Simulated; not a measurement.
# F9Cs3Bi2, r2SCAN: a self-consistent calculation at fixed positions

Program: an electronic-structure code (development build), plane waves with its own PAW datasets. The cell is a known structure type with other elements put in, at an estimated volume. It was generated, and needn't be a real material.

## Input

Lengths are in Å, energies in eV and positions fractional. Keys for the starting density, mixing and convergence are left out.

```yaml
crystal:
  lattice:
    - [3.41664, 5.91779, 0.0]
    - [-3.41664, 5.91779, 0.0]
    - [0.0, 0.0, 8.457598]
  atoms:
    - { symbol: F, position: [0.5, 0.0, 0.0] }
    - { symbol: F, position: [0.5, 0.5, 0.0] }
    - { symbol: F, position: [0.0, 0.5, 0.0] }
    - { symbol: F, position: [0.3352, 0.8324, 0.3394] }
    - { symbol: F, position: [0.8324, 0.3352, 0.3394] }
    - { symbol: F, position: [0.8324, 0.8324, 0.3394] }
    - { symbol: F, position: [0.1676, 0.1676, 0.6606] }
    - { symbol: F, position: [0.1676, 0.6648, 0.6606] }
    - { symbol: F, position: [0.6648, 0.1676, 0.6606] }
    - { symbol: Cs, position: [0.6667, 0.6666, 0.6669] }
    - { symbol: Cs, position: [0.3333, 0.3334, 0.3331] }
    - { symbol: Bi, position: [0.6667, 0.6666, 0.1918] }
    - { symbol: Bi, position: [0.3333, 0.3334, 0.8082] }
    - { symbol: Cs, position: [0.0, 0.0, 0.0] }
kpoints:
  mp_grid: { grid: [3, 3, 2], shift: [0.0, 0.0, 0.0] }
magnetization:
  spin_polarized: false
scf:
  occupations: { method: fermi_dirac, width: 0.0586 }
  lower_state_search: "off"
hamiltonian:
  pseudopotentials: { kind: paw }
  xc: r2scan
basis:
  ecutwfc: 500
```

## Result

- Free energy: -49177.9197 eV per cell, -3512.7086 eV per atom (its zero depends on the PAW datasets)
- Energy extrapolated to zero smearing: -49177.9197 eV per cell
- Valence electrons: 120
- k-points at the start of the run: 8
- Spin: not polarised

Electrons near each atom are the smooth valence density's integral over a sphere (radii in Å: F 0.96, Cs 1.40, Bi 1.40). The spheres may overlap, only waves up to 11 Å⁻¹ are summed, and the values aren't ionic charges.

| Atom | Electrons |
|---|---|
| F 1 | 6.67 |
| F 2 | 6.67 |
| F 3 | 6.67 |
| F 4 | 6.64 |
| F 5 | 6.64 |
| F 6 | 6.64 |
| F 7 | 6.64 |
| F 8 | 6.64 |
| F 9 | 6.64 |
| Cs 10 | 6.67 |
| Cs 11 | 6.67 |
| Bi 12 | 12.38 |
| Bi 13 | 12.38 |
| Cs 14 | 6.67 |

Long-wave Fourier components of the smooth valence density, as its integral over the cell times exp(-iG·r), in electrons:

| h k l | d, Å | Re | Im |
|---|---|---|---|
| 0 0 1 | 8.458 | 7.99 | 0.00 |
| 0 1 0 | 5.918 | -12.1 | 0.00 |
| 1 0 0 | 5.918 | -12.1 | 0.00 |
| 1 1 0 | 5.918 | -12.1 | 0.00 |
| 0 1 1 | 4.849 | 13.5 | 0.00 |
| 0 1 -1 | 4.849 | -24.5 | 0.00 |
| 1 0 1 | 4.849 | 13.5 | 0.00 |
| 1 0 -1 | 4.849 | -24.5 | 0.00 |
| 1 1 1 | 4.849 | -24.5 | 0.00 |
| 1 1 -1 | 4.849 | 13.5 | 0.00 |
| 0 0 2 | 4.229 | -12.6 | 0.00 |
| 0 1 2 | 3.441 | 10.5 | 0.00 |
| 0 1 -2 | 3.441 | -2.64 | 0.00 |
| 1 0 2 | 3.441 | 10.5 | 0.00 |

This state isn't known to be the ground state.
